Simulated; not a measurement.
# Pr2Se2Te4, PBE +U: a self-consistent calculation at fixed positions

Program: an electronic-structure code (development build), plane waves with its own PAW datasets. The cell matches entry 1535754 of the Crystallography Open Database, at 1.008 times its volume per atom.

## Input

Lengths are in Å, energies in eV and positions fractional. Keys for the starting density, mixing and convergence are left out.

```yaml
crystal:
  lattice:
    - [2.13656353, 12.54967886, 0.0]
    - [2.13656353, -12.54967886, 0.0]
    - [0.0, 0.0, -4.28315316]
  atoms:
    - { symbol: Pr, position: [0.17723, 0.82277, 0.75], spin: 2.0 }
    - { symbol: Pr, position: [0.82277, 0.17723, 0.25], spin: -2.0 }
    - { symbol: Se, position: [0.29641, 0.70359, 0.75], spin: 0.0 }
    - { symbol: Se, position: [0.70359, 0.29641, 0.25], spin: 0.0 }
    - { symbol: Te, position: [0.92758, 0.07242, 0.75], spin: 0.0 }
    - { symbol: Te, position: [0.07242, 0.92758, 0.25], spin: 0.0 }
    - { symbol: Te, position: [0.57262, 0.42738, 0.75], spin: 0.0 }
    - { symbol: Te, position: [0.42738, 0.57262, 0.25], spin: 0.0 }
kpoints:
  mp_grid: { grid: [4, 4, 4], shift: [0.0, 0.0, 0.0] }
magnetization:
  spin_polarized: true
scf:
  occupations: { method: fermi_dirac }
hamiltonian:
  pseudopotentials: { kind: paw }
  xc: pbe
  hubbard:
    projectors: all-electron-ortho-atomic
    sites: [{ species: Pr, l: f, u_eff: 3.14 }]
basis:
  ecutwfc: 420
```

## Result

- Free energy: -52735.4430 eV per cell, -6591.9304 eV per atom (its zero depends on the PAW datasets)
- Energy extrapolated to zero smearing: -52735.4371 eV per cell
- Valence electrons: 122
- k-points at the start of the run: 36 (the crystal's symmetry wasn't imposed)
- Spin: collinear
- Total spin moment of the cell: about 0.0 μB

Electrons near each atom are the smooth valence density's integral over a sphere (radii in Å: Pr 1.40, Se 1.40, Te 1.40). The spheres may overlap, only waves up to 11 Å⁻¹ are summed, and the values aren't ionic charges. The spin moments are the program's own, from other spheres that don't overlap.

| Atom | Electrons | Spin moment, μB |
|---|---|---|
| Pr 1 | 10.32 | 2.01 |
| Pr 2 | 10.32 | -2.01 |
| Se 3 | 15.10 | 0.01 |
| Se 4 | 15.10 | -0.01 |
| Te 5 | 14.07 | 0.01 |
| Te 6 | 14.07 | -0.01 |
| Te 7 | 14.07 | -0.01 |
| Te 8 | 14.07 | 0.01 |

Long-wave Fourier components of the smooth valence density, as its integral over the cell times exp(-iG·r), in electrons:

| h k l | d, Å | Re | Im |
|---|---|---|---|
| 1 -1 0 | 12.550 | -3.21 | 0.00 |
| 2 -2 0 | 6.275 | -7.62 | 0.00 |
| 0 1 0 | 4.213 | -0.39 | 0.00 |
| 1 0 0 | 4.213 | -0.39 | 0.00 |
| 3 -3 0 | 4.183 | -23.8 | 0.00 |
| 1 -1 1 | 4.054 | -1.78 | 0.00 |
| 1 -1 -1 | 4.054 | 1.78 | 0.00 |
| 1 -2 0 | 3.805 | 4.85 | 0.00 |
| 2 -1 0 | 3.805 | 4.85 | 0.00 |
| 2 -2 1 | 3.538 | 8.96 | 0.00 |
| 2 -2 -1 | 3.538 | -8.96 | 0.00 |
| 2 -3 0 | 3.254 | -13.4 | 0.00 |
| 3 -2 0 | 3.254 | -13.4 | 0.00 |
| 4 -4 0 | 3.137 | -59.3 | 0.00 |

This state isn't known to be the ground state. An open f shell has many self-consistent states, and a run often ends in a higher one.
